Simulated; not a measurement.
# GdTi, PBE: a self-consistent calculation at fixed positions

Program: an electronic-structure code (development build), plane waves with its own PAW datasets. The cell is a known structure type with other elements put in, at an estimated volume. It was generated, and needn't be a real material.

## Input

Lengths are in Å, energies in eV and positions fractional. Keys for the starting density, mixing and convergence are left out.

```yaml
crystal:
  lattice:
    - [3.576699, 0.0, 0.0]
    - [0.0, 3.576699, 0.0]
    - [0.0, 0.0, 3.576699]
  atoms:
    - { symbol: Gd, position: [0.0, 0.0, 0.0] }
    - { symbol: Ti, position: [0.5, 0.5, 0.5] }
kpoints:
  mp_grid: { grid: [5, 5, 5], shift: [0.0, 0.0, 0.0] }
magnetization:
  spin_polarized: false
scf:
  occupations: { method: gaussian, width: 0.0612 }
  lower_state_search: "off"
hamiltonian:
  pseudopotentials: { kind: paw }
  xc: pbe
basis:
  ecutwfc: 420
```

## Result

- Free energy: -11824.0781 eV per cell, -5912.0391 eV per atom (its zero depends on the PAW datasets)
- Energy extrapolated to zero smearing: -11824.0584 eV per cell
- Valence electrons: 30
- k-points at the start of the run: 10
- Spin: not polarised

Electrons near each atom are the smooth valence density's integral over a sphere (radii in Å: Gd 1.40, Ti 1.40). The spheres may overlap, only waves up to 11 Å⁻¹ are summed, and the values aren't ionic charges.

| Atom | Electrons |
|---|---|
| Gd 1 | 16.02 |
| Ti 2 | 10.74 |

Long-wave Fourier components of the smooth valence density, as its integral over the cell times exp(-iG·r), in electrons:

| h k l | d, Å | Re | Im |
|---|---|---|---|
| 0 0 1 | 3.577 | 3.79 | 0.00 |
| 0 1 0 | 3.577 | 3.79 | 0.00 |
| 1 0 0 | 3.577 | 3.79 | 0.00 |
| 0 1 1 | 2.529 | 15.1 | 0.00 |
| 0 1 -1 | 2.529 | 15.1 | 0.00 |
| 1 0 1 | 2.529 | 15.1 | 0.00 |
| 1 0 -1 | 2.529 | 15.1 | 0.00 |
| 1 1 0 | 2.529 | 15.1 | 0.00 |
| 1 -1 0 | 2.529 | 15.1 | 0.00 |
| 1 1 1 | 2.065 | 1.96 | 0.00 |
| 1 1 -1 | 2.065 | 1.96 | 0.00 |
| 1 -1 1 | 2.065 | 1.96 | 0.00 |
| 1 -1 -1 | 2.065 | 1.96 | 0.00 |
| 0 0 2 | 1.788 | 9.65 | 0.00 |

This state isn't known to be the ground state.
